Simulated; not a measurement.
# ZnNa2Sb2, r2SCAN0: a self-consistent calculation at fixed positions

Program: an electronic-structure code (development build), plane waves with its own PAW datasets. The cell is a crystal's, with a point defect. It was generated, and needn't be a real material.

## Input

Lengths are in Å, energies in eV and positions fractional. Keys for the starting density, mixing and convergence are left out.

```yaml
crystal:
  lattice:
    - [4.348277, -0.010054, -0.027467]
    - [-0.010054, 4.385127, -0.009391]
    - [-0.046335, -0.015843, 7.348511]
  atoms:
    - { symbol: Zn, position: [0.693225, 0.296449, 0.501746] }
    - { symbol: Na, position: [0.305844, 0.194472, 0.176122] }
    - { symbol: Na, position: [0.685074, 0.796445, 0.879754] }
    - { symbol: Sb, position: [0.2488, 0.244293, 0.686949] }
    - { symbol: Sb, position: [0.643788, 0.740296, 0.299995] }
kpoints:
  mp_grid: { grid: [3, 3, 1], shift: [0, 0, 0] }
magnetization:
  spin_polarized: false
scf:
  occupations: { method: fermi_dirac, width: 0.0823 }
hamiltonian:
  pseudopotentials: { kind: paw }
  xc: r2scan0
basis:
  ecutwfc: 500
```

## Result

The hybrid ran on the mesh above. Its free energy and density were then corrected to a 4×4×3 mesh, by adding the change that an r2SCAN run showed between the two meshes.

- Free energy: -19299.1757 eV per cell, -3859.8351 eV per atom (its zero depends on the PAW datasets)
- Valence electrons: 60
- k-points at the start of the run: 5
- Spin: not polarised

Electrons near each atom are the smooth valence density's integral over a sphere (radii in Å: Zn 1.40, Na 1.40, Sb 1.40). The spheres may overlap, only waves up to 11 Å⁻¹ are summed, and the values aren't ionic charges.

| Atom | Electrons |
|---|---|
| Zn 1 | 11.48 |
| Na 2 | 8.36 |
| Na 3 | 8.23 |
| Sb 4 | 13.12 |
| Sb 5 | 13.17 |

Long-wave Fourier components of the smooth valence density, as its integral over the cell times exp(-iG·r), in electrons:

| h k l | d, Å | Re | Im |
|---|---|---|---|
| 0 0 1 | 7.348 | -10.8 | -2.04 |
| 0 1 0 | 4.385 | 1.59 | -9.38 |
| 1 0 0 | 4.348 | -16.0 | 6.68 |
| 0 1 -1 | 3.773 | -3.66 | 11.7 |
| 1 0 -1 | 3.763 | -4.81 | -12.1 |
| 0 1 1 | 3.758 | 14.4 | 12.0 |
| 1 0 1 | 3.721 | 8.76 | 0.89 |
| 0 0 2 | 3.674 | -10.1 | -0.05 |
| 1 -1 0 | 3.095 | 20.0 | -0.29 |
| 1 1 0 | 3.080 | -20.7 | -6.63 |
| 1 -1 -1 | 2.858 | 8.68 | 4.66 |
| 1 1 -1 | 2.853 | -6.10 | 1.07 |
| 1 -1 1 | 2.846 | 5.23 | 4.89 |
| 1 1 1 | 2.829 | -15.0 | 0.41 |

This state isn't known to be the ground state.
